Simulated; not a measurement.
# CeS, PBE: a self-consistent calculation at fixed positions

Program: an electronic-structure code (development build), plane waves with its own PAW datasets. The cell is strained, with displaced atoms. It was generated, and needn't be a real material.

## Input

Lengths are in Å, energies in eV and positions fractional. Keys for the starting density, mixing and convergence are left out.

```yaml
crystal:
  lattice:
    - [0.025928, 2.820388, 2.800737]
    - [2.831423, 0.015782, 2.810883]
    - [2.833144, 2.832255, 0.014061]
  atoms:
    - { symbol: Ce, position: [0.019683, 0.968678, 0.988659] }
    - { symbol: S, position: [0.50762, 0.462382, 0.479021] }
kpoints:
  mp_grid: { grid: [6, 6, 6], shift: [0.0, 0.0, 0.5] }
magnetization:
  spin_polarized: false
scf:
  occupations: { method: fermi_dirac }
  lower_state_search: "off"
hamiltonian:
  pseudopotentials: { kind: paw }
  xc: pbe
basis:
  ecutwfc: 420
```

## Result

- Free energy: -7481.7874 eV per cell, -3740.8937 eV per atom (its zero depends on the PAW datasets)
- Energy extrapolated to zero smearing: -7481.7072 eV per cell
- Valence electrons: 18
- k-points at the start of the run: 108
- Spin: not polarised

Electrons near each atom are the smooth valence density's integral over a sphere (radii in Å: Ce 1.40, S 1.32). The spheres may overlap, only waves up to 11 Å⁻¹ are summed, and the values aren't ionic charges.

| Atom | Electrons |
|---|---|
| Ce 1 | 9.44 |
| S 2 | 5.54 |

Long-wave Fourier components of the smooth valence density, as its integral over the cell times exp(-iG·r), in electrons:

| h k l | d, Å | Re | Im |
|---|---|---|---|
| 1 1 1 | 3.269 | 2.32 | -0.21 |
| 0 0 1 | 3.247 | 2.20 | -0.03 |
| 0 1 0 | 3.244 | 2.17 | 0.31 |
| 1 0 0 | 3.229 | 2.14 | -0.50 |
| 0 1 1 | 2.819 | 6.14 | 1.93 |
| 1 0 1 | 2.818 | 6.43 | -0.01 |
| 1 1 0 | 2.799 | 6.29 | 0.73 |
| 1 1 2 | 2.003 | 2.23 | 0.69 |
| 1 2 1 | 1.995 | 2.10 | 0.94 |
| 2 1 1 | 1.987 | 2.24 | 0.25 |
| 0 1 -1 | 1.985 | 2.23 | 0.27 |
| 1 -1 0 | 1.984 | 2.14 | -0.68 |
| 1 0 -1 | 1.978 | 2.17 | -0.42 |
| 1 2 2 | 1.708 | 0.30 | 0.05 |

This state isn't known to be the ground state.
